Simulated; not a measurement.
# Os2LuSi2, a composed functional: a self-consistent calculation at fixed positions

Program: an electronic-structure code (development build), plane waves with its own PAW datasets. The cell matches entry 1538244 of the Crystallography Open Database, at 1.009 times its volume per atom.

## Input

Lengths are in Å, energies in eV and positions fractional. Keys for the starting density, mixing and convergence are left out.

```yaml
crystal:
  lattice:
    - [0.0, 4.131493, 0.0]
    - [4.131493, 0.0, 0.0]
    - [2.065746, 2.065746, -4.800402]
  atoms:
    - { symbol: Os, position: [0.75, 0.25, 0.5], spin: 2.0 }
    - { symbol: Os, position: [0.25, 0.75, 0.5], spin: 2.0 }
    - { symbol: Lu, position: [0.0, 0.0, 0.0] }
    - { symbol: Si, position: [0.375, 0.375, 0.25] }
    - { symbol: Si, position: [0.625, 0.625, 0.75] }
kpoints:
  mp_grid: { grid: [3, 3, 2], shift: [0, 0, 0] }
magnetization:
  spin_polarized: true
scf:
  occupations: { method: fermi_dirac, width: 0.0818 }
hamiltonian:
  pseudopotentials: { kind: paw }
  xc: { preset: r2scan0, exx: 0.169 }
basis:
  ecutwfc: 500
```

## Result

The hybrid ran on the mesh above. Its free energy and density were then corrected to a 5×5×4 mesh, by adding the change that an r2SCAN run showed between the two meshes.

- Free energy: -38812.2098 eV per cell, -7762.4420 eV per atom (its zero depends on the PAW datasets)
- Valence electrons: 65
- k-points at the start of the run: 8
- Spin: collinear
- Total spin moment of the cell: about 0.1 μB

Electrons near each atom are the smooth valence density's integral over a sphere (radii in Å: Os 1.40, Lu 1.40, Si 1.40). The spheres may overlap, only waves up to 11 Å⁻¹ are summed, and the values aren't ionic charges. The spin moments are the program's own, from other spheres that don't overlap.

| Atom | Electrons | Spin moment, μB |
|---|---|---|
| Os 1 | 15.23 | 0.01 |
| Os 2 | 15.23 | 0.01 |
| Lu 3 | 22.77 | 0.01 |
| Si 4 | 4.18 | 0.01 |
| Si 5 | 4.18 | 0.01 |

Long-wave Fourier components of the smooth valence density, as its integral over the cell times exp(-iG·r), in electrons:

| h k l | d, Å | Re | Im |
|---|---|---|---|
| 0 0 1 | 4.800 | -4.52 | 0.00 |
| 0 1 0 | 3.795 | 16.7 | 0.00 |
| 0 1 1 | 3.795 | 16.7 | 0.00 |
| 1 0 0 | 3.795 | 16.7 | 0.00 |
| 1 0 1 | 3.795 | 16.7 | 0.00 |
| 1 1 1 | 2.921 | 1.11 | 0.00 |
| 1 -1 0 | 2.921 | 1.12 | 0.00 |
| 0 1 2 | 2.530 | 16.2 | 0.00 |
| 0 1 -1 | 2.530 | 16.2 | 0.00 |
| 1 0 2 | 2.530 | 16.2 | 0.00 |
| 1 0 -1 | 2.530 | 16.2 | 0.00 |
| 1 -1 1 | 2.496 | 29.8 | 0.00 |
| 1 -1 -1 | 2.496 | 29.8 | 0.00 |
| 1 1 0 | 2.496 | 29.8 | 0.00 |

This state isn't known to be the ground state.
